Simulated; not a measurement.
# Cs2Ni2Cl6, a composed functional +U: a self-consistent calculation at fixed positions

Program: an electronic-structure code (development build), plane waves with its own PAW datasets. The cell is a slab in vacuum. It was generated, and needn't be a real material.

## Input

Lengths are in Å, energies in eV and positions fractional. Keys for the starting density, mixing and convergence are left out.

```yaml
crystal:
  lattice:
    - [7.153492, 0.0, 0.0]
    - [-3.873049, -6.352872, 0.0]
    - [0.0, 0.0, 17.29474]
  atoms:
    - { symbol: Cs, position: [0.660861, 0.32478, 0.130038] }
    - { symbol: Cs, position: [0.327949, 0.64275, 0.290101] }
    - { symbol: Ni, position: [0.014157, 0.9979, 0.203062], spin: 1.41 }
    - { symbol: Ni, position: [0.007429, 1.4e-05, 0.032912], spin: -1.41 }
    - { symbol: Cl, position: [0.304455, 0.128489, 0.289983] }
    - { symbol: Cl, position: [0.169918, 0.843082, 0.131232] }
    - { symbol: Cl, position: [0.819964, 0.653939, 0.292078] }
    - { symbol: Cl, position: [0.691755, 0.827781, 0.124165] }
    - { symbol: Cl, position: [0.844383, 0.133913, 0.289492] }
    - { symbol: Cl, position: [0.163902, 0.291044, 0.123963] }
kpoints:
  mp_grid: { grid: [3, 3, 1], shift: [0.0, 0.0, 0.0] }
magnetization:
  spin_polarized: true
scf:
  occupations: { method: fermi_dirac }
  lower_state_search: "off"
hamiltonian:
  pseudopotentials: { kind: paw }
  xc: { exchange: r2scan, correlation: pbe }
  hubbard:
    projectors: all-electron-ortho-atomic
    sites: [{ species: Ni, l: d, u_eff: 1.63 }]
basis:
  ecutwfc: 500
```

## Result

- Free energy: -29572.6641 eV per cell, -2957.2664 eV per atom (its zero depends on the PAW datasets)
- Valence electrons: 96
- Spin: collinear
- Total spin moment of the cell: about 0.0 μB

Electrons near each atom are the smooth valence density's integral over a sphere (radii in Å: Cs 1.40, Ni 1.38, Cl 1.28). The spheres may overlap, only waves up to 11 Å⁻¹ are summed, and the values aren't ionic charges. The spin moments are the program's own, from other spheres that don't overlap.

| Atom | Electrons | Spin moment, μB |
|---|---|---|
| Cs 1 | 6.68 | 0.00 |
| Cs 2 | 6.69 | 0.00 |
| Ni 3 | 17.27 | 1.60 |
| Ni 4 | 16.84 | -1.30 |
| Cl 5 | 6.21 | -0.07 |
| Cl 6 | 6.25 | 0.01 |
| Cl 7 | 6.16 | -0.09 |
| Cl 8 | 6.24 | 0.00 |
| Cl 9 | 6.20 | -0.06 |
| Cl 10 | 6.28 | 0.02 |

Long-wave Fourier components of the smooth valence density, as its integral over the cell times exp(-iG·r), in electrons:

| h k l | d, Å | Re | Im |
|---|---|---|---|
| 0 0 1 | 17.295 | 35.3 | -70.3 |
| 0 0 2 | 8.647 | -23.4 | -30.5 |
| 1 -1 0 | 6.356 | 36.6 | -3.36 |
| 0 1 0 | 6.353 | 35.3 | 0.09 |
| 1 0 0 | 6.108 | 33.9 | -2.37 |
| 1 -1 1 | 5.966 | 19.3 | -24.3 |
| 1 -1 -1 | 5.966 | 24.1 | 19.3 |
| 0 1 1 | 5.963 | 22.1 | -22.1 |
| 0 1 -1 | 5.963 | 21.3 | 19.8 |
| 0 0 3 | 5.765 | -0.40 | 1.82 |
| 1 0 1 | 5.759 | 18.7 | -20.6 |
| 1 0 -1 | 5.759 | 22.4 | 19.4 |
| 1 -1 2 | 5.121 | -2.80 | -15.7 |
| 1 -1 -2 | 5.121 | 3.74 | 17.0 |

This state isn't known to be the ground state.
